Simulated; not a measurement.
# Zn2In4S8, a composed functional: a self-consistent calculation at fixed positions

Program: an electronic-structure code (development build), plane waves with its own PAW datasets. The cell is a known structure type with other elements put in, at an estimated volume. It was generated, and needn't be a real material.

## Input

Lengths are in Å, energies in eV and positions fractional. Keys for the starting density, mixing and convergence are left out.

```yaml
crystal:
  lattice:
    - [0.0, 5.309829, 5.309829]
    - [5.309829, 0.0, 5.309829]
    - [5.309829, 5.309829, 0.0]
  atoms:
    - { symbol: Zn, position: [0.0, 0.0, 0.0] }
    - { symbol: Zn, position: [0.25, 0.25, 0.25] }
    - { symbol: In, position: [0.625, 0.625, 0.625] }
    - { symbol: In, position: [0.125, 0.625, 0.625] }
    - { symbol: In, position: [0.625, 0.625, 0.125] }
    - { symbol: In, position: [0.625, 0.125, 0.625] }
    - { symbol: S, position: [0.384, 0.384, 0.384] }
    - { symbol: S, position: [0.402, 0.866, 0.866] }
    - { symbol: S, position: [0.384, 0.384, 0.848] }
    - { symbol: S, position: [0.866, 0.402, 0.866] }
    - { symbol: S, position: [0.848, 0.384, 0.384] }
    - { symbol: S, position: [0.866, 0.866, 0.866] }
    - { symbol: S, position: [0.384, 0.848, 0.384] }
    - { symbol: S, position: [0.866, 0.866, 0.402] }
kpoints:
  mp_grid: { grid: [3, 3, 3], shift: [0.0, 0.0, 0.0] }
magnetization:
  spin_polarized: false
scf:
  occupations: { method: fermi_dirac }
  lower_state_search: "off"
hamiltonian:
  pseudopotentials: { kind: paw }
  xc: { exchange: { slater: 0.29, b88: 0.71 }, correlation: lyp }
basis:
  ecutwfc: 420
```

## Result

- Free energy: -35933.2744 eV per cell, -2566.6625 eV per atom (its zero depends on the PAW datasets)
- Energy extrapolated to zero smearing: -35933.2738 eV per cell
- Valence electrons: 124
- k-points at the start of the run: 4
- Spin: not polarised

Electrons near each atom are the smooth valence density's integral over a sphere (radii in Å: Zn 1.40, In 1.40, S 1.32). The spheres may overlap, only waves up to 11 Å⁻¹ are summed, and the values aren't ionic charges.

| Atom | Electrons |
|---|---|
| Zn 1 | 11.12 |
| Zn 2 | 11.12 |
| In 3 | 11.54 |
| In 4 | 11.54 |
| In 5 | 11.54 |
| In 6 | 11.54 |
| S 7 | 5.39 |
| S 8 | 5.39 |
| S 9 | 5.39 |
| S 10 | 5.39 |
| S 11 | 5.39 |
| S 12 | 5.39 |
| S 13 | 5.39 |
| S 14 | 5.39 |

Long-wave Fourier components of the smooth valence density, as its integral over the cell times exp(-iG·r), in electrons:

| h k l | d, Å | Re | Im |
|---|---|---|---|
| 0 0 1 | 6.131 | -7.25 | 7.25 |
| 0 1 0 | 6.131 | -7.25 | 7.25 |
| 1 0 0 | 6.131 | -7.25 | 7.25 |
| 1 1 1 | 6.131 | -7.25 | -7.25 |
| 1 2 1 | 3.755 | 18.9 | 0.00 |
| 2 1 1 | 3.755 | 18.9 | 0.00 |
| 0 1 -1 | 3.755 | 18.9 | 0.00 |
| 1 0 -1 | 3.755 | 18.9 | 0.00 |
| 1 1 2 | 3.755 | 18.9 | 0.00 |
| 1 -1 0 | 3.755 | 18.9 | 0.00 |
| 0 1 2 | 3.202 | 19.4 | 19.4 |
| 0 2 1 | 3.202 | 19.4 | 19.4 |
| 1 0 2 | 3.202 | 19.4 | 19.4 |
| 1 1 -1 | 3.202 | 19.4 | -19.4 |

This state isn't known to be the ground state.
